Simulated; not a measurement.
# S4Ba2Ru2, a composed functional: a self-consistent calculation at fixed positions

Program: an electronic-structure code (development build), plane waves with its own PAW datasets. The cell is a known structure type with other elements put in, at an estimated volume. It was generated, and needn't be a real material.

## Input

Lengths are in Å, energies in eV and positions fractional. Keys for the starting density, mixing and convergence are left out.

```yaml
crystal:
  lattice:
    - [4.485439, 0.0, 0.0]
    - [0.0, 4.485439, 0.0]
    - [0.0, 0.0, 9.004291]
  atoms:
    - { symbol: S, position: [0.75, 0.25, 0.5] }
    - { symbol: S, position: [0.25, 0.75, 0.5] }
    - { symbol: S, position: [0.25, 0.25, 0.1528] }
    - { symbol: S, position: [0.75, 0.75, 0.8472] }
    - { symbol: Ba, position: [0.25, 0.25, 0.8048] }
    - { symbol: Ba, position: [0.75, 0.75, 0.1952] }
    - { symbol: Ru, position: [0.25, 0.25, 0.4135] }
    - { symbol: Ru, position: [0.75, 0.75, 0.5865] }
kpoints:
  mp_grid: { grid: [4, 4, 2], shift: [0.5, 0.5, 0.5] }
magnetization:
  spin_polarized: false
scf:
  occupations: { method: methfessel_paxton, width: 0.1622 }
  lower_state_search: "off"
hamiltonian:
  pseudopotentials: { kind: paw }
  xc: { exchange: { b88: 0.59, rpbe: 0.41 }, correlation: pbe }
basis:
  ecutwfc: 420
```

## Result

- Free energy: -27347.7183 eV per cell, -3418.4648 eV per atom (its zero depends on the PAW datasets)
- Energy extrapolated to zero smearing: -27347.7044 eV per cell
- Valence electrons: 76
- k-points at the start of the run: 3
- Spin: not polarised

Electrons near each atom are the smooth valence density's integral over a sphere (radii in Å: S 1.32, Ba 1.40, Ru 1.40). The spheres may overlap, only waves up to 11 Å⁻¹ are summed, and the values aren't ionic charges.

| Atom | Electrons |
|---|---|
| S 1 | 5.63 |
| S 2 | 5.63 |
| S 3 | 5.40 |
| S 4 | 5.40 |
| Ba 5 | 7.38 |
| Ba 6 | 7.38 |
| Ru 7 | 15.37 |
| Ru 8 | 15.37 |

Long-wave Fourier components of the smooth valence density, as its integral over the cell times exp(-iG·r), in electrons:

| h k l | d, Å | Re | Im |
|---|---|---|---|
| 0 0 1 | 9.004 | -24.5 | 0.00 |
| 0 0 2 | 4.502 | 8.00 | 0.00 |
| 0 1 1 | 4.015 | -8.85 | 0.00 |
| 0 1 -1 | 4.015 | 8.85 | 0.00 |
| 1 0 1 | 4.015 | -8.85 | 0.00 |
| 1 0 -1 | 4.015 | 8.85 | 0.00 |
| 0 1 2 | 3.178 | 17.2 | 0.00 |
| 0 1 -2 | 3.178 | -17.2 | 0.00 |
| 1 0 2 | 3.178 | 17.2 | 0.00 |
| 1 0 -2 | 3.178 | -17.2 | 0.00 |
| 1 1 0 | 3.172 | -28.0 | 0.00 |
| 1 -1 0 | 3.172 | 28.0 | 0.00 |
| 0 0 3 | 3.001 | -15.1 | 0.00 |
| 1 1 1 | 2.991 | 5.99 | 0.00 |

This state isn't known to be the ground state.
